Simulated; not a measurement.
# Se4Lu4, r2SCAN: a self-consistent calculation at fixed positions

Program: an electronic-structure code (development build), plane waves with its own PAW datasets. The cell is strained, with displaced atoms. It was generated, and needn't be a real material.

## Input

Lengths are in Å, energies in eV and positions fractional. Keys for the starting density, mixing and convergence are left out.

```yaml
crystal:
  lattice:
    - [-2.826439, -0.002376, 2.797006]
    - [2.826243, -5.66916, 2.801562]
    - [2.91232, 5.750487, 2.878137]
  atoms:
    - { symbol: Se, position: [0.011975, 0.244938, 0.75935] }
    - { symbol: Se, position: [0.993055, 0.751684, 0.273095] }
    - { symbol: Se, position: [0.501568, 0.252205, 0.23931] }
    - { symbol: Se, position: [0.494921, 0.762186, 0.772436] }
    - { symbol: Lu, position: [0.981663, 0.998392, 0.002202] }
    - { symbol: Lu, position: [0.996728, 0.501359, 0.511487] }
    - { symbol: Lu, position: [0.497165, 0.994436, 0.492052] }
    - { symbol: Lu, position: [0.517862, 0.513165, 0.002573] }
kpoints:
  mp_grid: { grid: [5, 3, 3], shift: [0.0, 0.0, 0.5] }
magnetization:
  spin_polarized: false
scf:
  occupations: { method: fermi_dirac }
  lower_state_search: "off"
hamiltonian:
  pseudopotentials: { kind: paw }
  xc: r2scan
basis:
  ecutwfc: 500
```

## Result

- Free energy: -80901.2111 eV per cell, -10112.6514 eV per atom (its zero depends on the PAW datasets)
- Energy extrapolated to zero smearing: -80901.1469 eV per cell
- Valence electrons: 164
- k-points at the start of the run: 23
- Spin: not polarised

Electrons near each atom are the smooth valence density's integral over a sphere (radii in Å: Se 1.40, Lu 1.40). The spheres may overlap, only waves up to 11 Å⁻¹ are summed, and the values aren't ionic charges.

| Atom | Electrons |
|---|---|
| Se 1 | 15.24 |
| Se 2 | 15.30 |
| Se 3 | 15.25 |
| Se 4 | 15.30 |
| Lu 5 | 22.92 |
| Lu 6 | 22.83 |
| Lu 7 | 22.88 |
| Lu 8 | 22.88 |

Long-wave Fourier components of the smooth valence density, as its integral over the cell times exp(-iG·r), in electrons:

| h k l | d, Å | Re | Im |
|---|---|---|---|
| 0 0 1 | 6.655 | 1.88 | -0.16 |
| 0 1 0 | 6.530 | 1.61 | 3.07 |
| 0 1 -1 | 5.709 | 0.11 | 0.30 |
| 0 1 1 | 4.036 | 0.27 | -1.65 |
| 1 0 0 | 3.976 | -0.05 | 3.87 |
| 0 1 -2 | 3.470 | 5.89 | -1.61 |
| 1 0 -1 | 3.427 | -5.36 | 1.49 |
| 0 2 -1 | 3.416 | -1.14 | -3.46 |
| 1 -1 0 | 3.408 | 0.60 | 1.06 |
| 1 0 1 | 3.400 | -1.52 | 6.47 |
| 1 1 0 | 3.384 | -1.60 | -2.45 |
| 0 0 2 | 3.327 | 27.0 | 4.54 |
| 0 2 0 | 3.265 | 25.7 | -0.06 |
| 1 1 -1 | 3.264 | 25.6 | -1.44 |

This state isn't known to be the ground state.
